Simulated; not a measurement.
# O8Y2Nb2, PBE: a self-consistent calculation at fixed positions

Program: an electronic-structure code (development build), plane waves with its own PAW datasets. The cell matches entry 1530910 of the Crystallography Open Database, at 1.026 times its volume per atom.

## Input

Lengths are in Å, energies in eV and positions fractional. Keys for the starting density, mixing and convergence are left out.

```yaml
crystal:
  lattice:
    - [3.548119, 5.518568, 0.0]
    - [3.548119, -5.518568, 0.0]
    - [3.71597, 0.0, -3.838604]
  atoms:
    - { symbol: O, position: [0.286, 0.2024, 0.6626] }
    - { symbol: O, position: [0.7976, 0.714, 0.8374] }
    - { symbol: O, position: [0.714, 0.7976, 0.3374] }
    - { symbol: O, position: [0.2024, 0.286, 0.1626] }
    - { symbol: "Y", position: [0.6212, 0.3788, 0.75] }
    - { symbol: "Y", position: [0.3788, 0.6212, 0.25] }
    - { symbol: Nb, position: [0.1445, 0.8555, 0.75] }
    - { symbol: Nb, position: [0.8555, 0.1445, 0.25] }
    - { symbol: O, position: [0.5738, 0.01, 0.7032] }
    - { symbol: O, position: [0.99, 0.4262, 0.7968] }
    - { symbol: O, position: [0.4262, 0.99, 0.2968] }
    - { symbol: O, position: [0.01, 0.5738, 0.2032] }
kpoints:
  mp_grid: { grid: [4, 4, 5], shift: [0.5, 0.5, 0.5] }
magnetization:
  spin_polarized: false
scf:
  occupations: { method: fermi_dirac }
  lower_state_search: "off"
hamiltonian:
  pseudopotentials: { kind: paw }
  xc: pbe
basis:
  ecutwfc: 420
```

## Result

- Free energy: -21359.6545 eV per cell, -1779.9712 eV per atom (its zero depends on the PAW datasets)
- Energy extrapolated to zero smearing: -21359.6545 eV per cell
- Valence electrons: 96
- k-points at the start of the run: 26
- Spin: not polarised

Electrons near each atom are the smooth valence density's integral over a sphere (radii in Å: O 0.95, Y 1.40, Nb 1.40). The spheres may overlap, only waves up to 11 Å⁻¹ are summed, and the values aren't ionic charges.

| Atom | Electrons |
|---|---|
| O 1 | 5.78 |
| O 2 | 5.78 |
| O 3 | 5.78 |
| O 4 | 5.78 |
| Y 5 | 8.87 |
| Y 6 | 8.87 |
| Nb 7 | 12.30 |
| Nb 8 | 12.30 |
| O 9 | 5.76 |
| O 10 | 5.76 |
| O 11 | 5.76 |
| O 12 | 5.76 |

Long-wave Fourier components of the smooth valence density, as its integral over the cell times exp(-iG·r), in electrons:

| h k l | d, Å | Re | Im |
|---|---|---|---|
| 1 -1 0 | 5.519 | -5.38 | 0.00 |
| 0 1 1 | 4.796 | -8.13 | 0.00 |
| 1 0 1 | 4.796 | 8.13 | 0.00 |
| 0 1 0 | 4.629 | 2.42 | 0.00 |
| 1 0 0 | 4.629 | 2.42 | 0.00 |
| 1 -1 1 | 3.151 | 25.6 | 0.00 |
| 1 -1 -1 | 3.151 | -25.6 | 0.00 |
| 1 -2 -1 | 3.027 | -4.20 | 0.00 |
| 2 -1 1 | 3.027 | 4.20 | 0.00 |
| 1 -2 0 | 2.983 | -7.38 | 0.00 |
| 2 -1 0 | 2.983 | -7.38 | 0.00 |
| 0 2 1 | 2.982 | -22.7 | 0.00 |
| 2 0 1 | 2.982 | 22.7 | 0.00 |
| 2 -2 0 | 2.759 | 0.15 | 0.00 |

This state isn't known to be the ground state.
